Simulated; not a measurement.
# O3Ho2, PBE with spin-orbit coupling: a self-consistent calculation at fixed positions

Program: an electronic-structure code (development build), plane waves with its own PAW datasets. The cell is a known structure type with other elements put in, then strained and with its atoms displaced. It was generated, and needn't be a real material.

## Input

Lengths are in Å, energies in eV and positions fractional. Keys for the starting density, mixing and convergence are left out.

```yaml
crystal:
  lattice:
    - [3.759511, -0.021616, -0.108169]
    - [-1.898476, 3.286346, 0.004331]
    - [-0.167803, -0.089123, 5.990123]
  atoms:
    - { symbol: O, position: [0.306185, 0.709784, 0.603485] }
    - { symbol: O, position: [0.622707, 0.304202, 0.368711] }
    - { symbol: O, position: [0.94108, 0.997772, 0.99884] }
    - { symbol: Ho, position: [0.335771, 0.707011, 0.254505], spin: 4, spin_axis: [-0.83105, 0.245, 0.49933] }
    - { symbol: Ho, position: [0.666554, 0.341168, 0.782641], spin: 4, spin_axis: [-0.83105, 0.245, 0.49933] }
kpoints:
  mp_grid: { grid: [6, 6, 3], shift: [0.5, 0.5, 0.5] }
magnetization:
  noncollinear: true
  spin_orbit: true
scf:
  occupations: { method: gaussian, width: 0.1653 }
hamiltonian:
  pseudopotentials: { kind: paw_fr }
  xc: pbe
basis:
  ecutwfc: 420
```

## Result

- Free energy: -24374.8491 eV per cell, -4874.9698 eV per atom (its zero depends on the PAW datasets)
- Energy extrapolated to zero smearing: -24374.8452 eV per cell
- Valence electrons: 60
- k-points at the start of the run: 108
- Spin: spinor wavefunctions
- Total spin moment of the cell: about (-1.8, 6.6, 2.6) μB

Electrons near each atom are the smooth valence density's integral over a sphere (radii in Å: O 0.95, Ho 1.40). The spheres may overlap, only waves up to 11 Å⁻¹ are summed, and the values aren't ionic charges. The spin moments are the program's own, under a smooth weight round each atom that overlaps its neighbours', so an atom can show some of a neighbour's spin and they needn't add up to the total.

| Atom | Electrons | Spin moment (x, y, z), μB |
|---|---|---|
| O 1 | 5.69 | -0.04, 0.16, 0.06 |
| O 2 | 5.70 | -0.06, 0.16, 0.09 |
| O 3 | 5.60 | -0.01, 0.07, 0.02 |
| Ho 4 | 19.06 | -1.07, 2.83, 1.92 |
| Ho 5 | 18.76 | -0.64, 3.41, 0.53 |

Long-wave Fourier components of the smooth valence density, as the integral over the cell of the density times exp(-iG·r), in electrons:

| h k l | d, Å | Re | Im |
|---|---|---|---|
| 0 0 1 | 5.981 | 0.41 | -1.11 |
| 1 -1 0 | 3.275 | -17.8 | -2.31 |
| 0 1 0 | 3.274 | -9.53 | 1.95 |
| 1 0 0 | 3.240 | -15.0 | 0.66 |
| 0 0 2 | 2.990 | -20.4 | 6.31 |
| 1 0 -1 | 2.929 | 24.2 | 3.75 |
| 1 -1 -1 | 2.915 | -9.07 | -2.75 |
| 0 1 -1 | 2.910 | -12.7 | -0.13 |
| 0 1 1 | 2.836 | 22.4 | -6.01 |
| 1 -1 1 | 2.832 | 23.4 | 2.01 |
| 1 0 1 | 2.775 | -10.9 | 7.02 |
| 1 0 -2 | 2.271 | 22.6 | 4.64 |
| 1 -1 -2 | 2.247 | 5.91 | 3.97 |
| 0 1 -2 | 2.242 | 1.83 | 1.91 |

This state isn't known to be the ground state. An open f shell has many self-consistent states, and a run often ends in a higher one.
